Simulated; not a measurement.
# La2Fe2As2O2, PBE +U: a self-consistent calculation at fixed positions

Program: an electronic-structure code (development build), plane waves with its own PAW datasets. The cell is strained, with displaced atoms. It was generated, and needn't be a real material.

## Input

Lengths are in Å, energies in eV and positions fractional. Keys for the starting density, mixing and convergence are left out.

```yaml
crystal:
  lattice:
    - [4.025916, -0.011287, -0.011052]
    - [-0.011287, 4.043731, 0.024119]
    - [-0.02394, 0.052245, 8.755725]
  atoms:
    - { symbol: La, position: [0.262095, 0.240982, 0.134949] }
    - { symbol: La, position: [0.753636, 0.763795, 0.854383] }
    - { symbol: Fe, position: [0.741125, 0.246617, 0.50127], spin: 4.0 }
    - { symbol: Fe, position: [0.247928, 0.75246, 0.503662], spin: -4.0 }
    - { symbol: As, position: [0.25943, 0.244218, 0.649061] }
    - { symbol: As, position: [0.742739, 0.737714, 0.34939] }
    - { symbol: O, position: [0.768524, 0.251478, 0.998429] }
    - { symbol: O, position: [0.260074, 0.751717, 0.996061] }
kpoints:
  mp_grid: { grid: [5, 5, 2], shift: [0.0, 0.0, 0.0] }
magnetization:
  spin_polarized: true
scf:
  occupations: { method: fermi_dirac }
hamiltonian:
  pseudopotentials: { kind: paw }
  xc: pbe
  hubbard:
    projectors: all-electron-ortho-atomic
    sites: [{ species: Fe, l: d, u_eff: 5.22 }]
basis:
  ecutwfc: 420
```

## Result

- Free energy: -32311.9967 eV per cell, -4038.9996 eV per atom (its zero depends on the PAW datasets)
- Energy extrapolated to zero smearing: -32311.9618 eV per cell
- Valence electrons: 96
- k-points at the start of the run: 26
- Spin: collinear
- Total spin moment of the cell: about -0.1 μB

Electrons near each atom are the smooth valence density's integral over a sphere (radii in Å: La 1.40, Fe 1.40, As 1.40, O 0.95). The spheres may overlap, only waves up to 11 Å⁻¹ are summed, and the values aren't ionic charges. The spin moments are the program's own, from other spheres that don't overlap.

| Atom | Electrons | Spin moment, μB |
|---|---|---|
| La 1 | 8.33 | 0.00 |
| La 2 | 8.31 | 0.00 |
| Fe 3 | 15.71 | 2.79 |
| Fe 4 | 15.70 | -2.83 |
| As 5 | 14.42 | 0.00 |
| As 6 | 14.36 | -0.01 |
| O 7 | 5.72 | -0.01 |
| O 8 | 5.72 | 0.00 |

Long-wave Fourier components of the smooth valence density, as its integral over the cell times exp(-iG·r), in electrons:

| h k l | d, Å | Re | Im |
|---|---|---|---|
| 0 0 1 | 8.755 | -23.4 | 1.01 |
| 0 0 2 | 4.378 | 27.6 | -0.73 |
| 0 1 0 | 4.043 | 0.89 | -0.04 |
| 1 0 0 | 4.026 | -1.86 | 0.00 |
| 0 1 1 | 3.688 | 9.96 | 1.03 |
| 1 0 -1 | 3.665 | -9.03 | -0.49 |
| 0 1 -1 | 3.654 | -9.45 | -1.38 |
| 1 0 1 | 3.650 | 11.6 | 0.08 |
| 0 1 2 | 2.988 | -26.2 | -1.73 |
| 1 0 -2 | 2.971 | 27.2 | -1.27 |
| 1 0 2 | 2.955 | -26.8 | -0.21 |
| 0 1 -2 | 2.953 | 26.9 | 0.28 |
| 0 0 3 | 2.918 | -1.40 | 1.12 |
| 1 -1 0 | 2.861 | -4.10 | -1.47 |

This state isn't known to be the ground state.
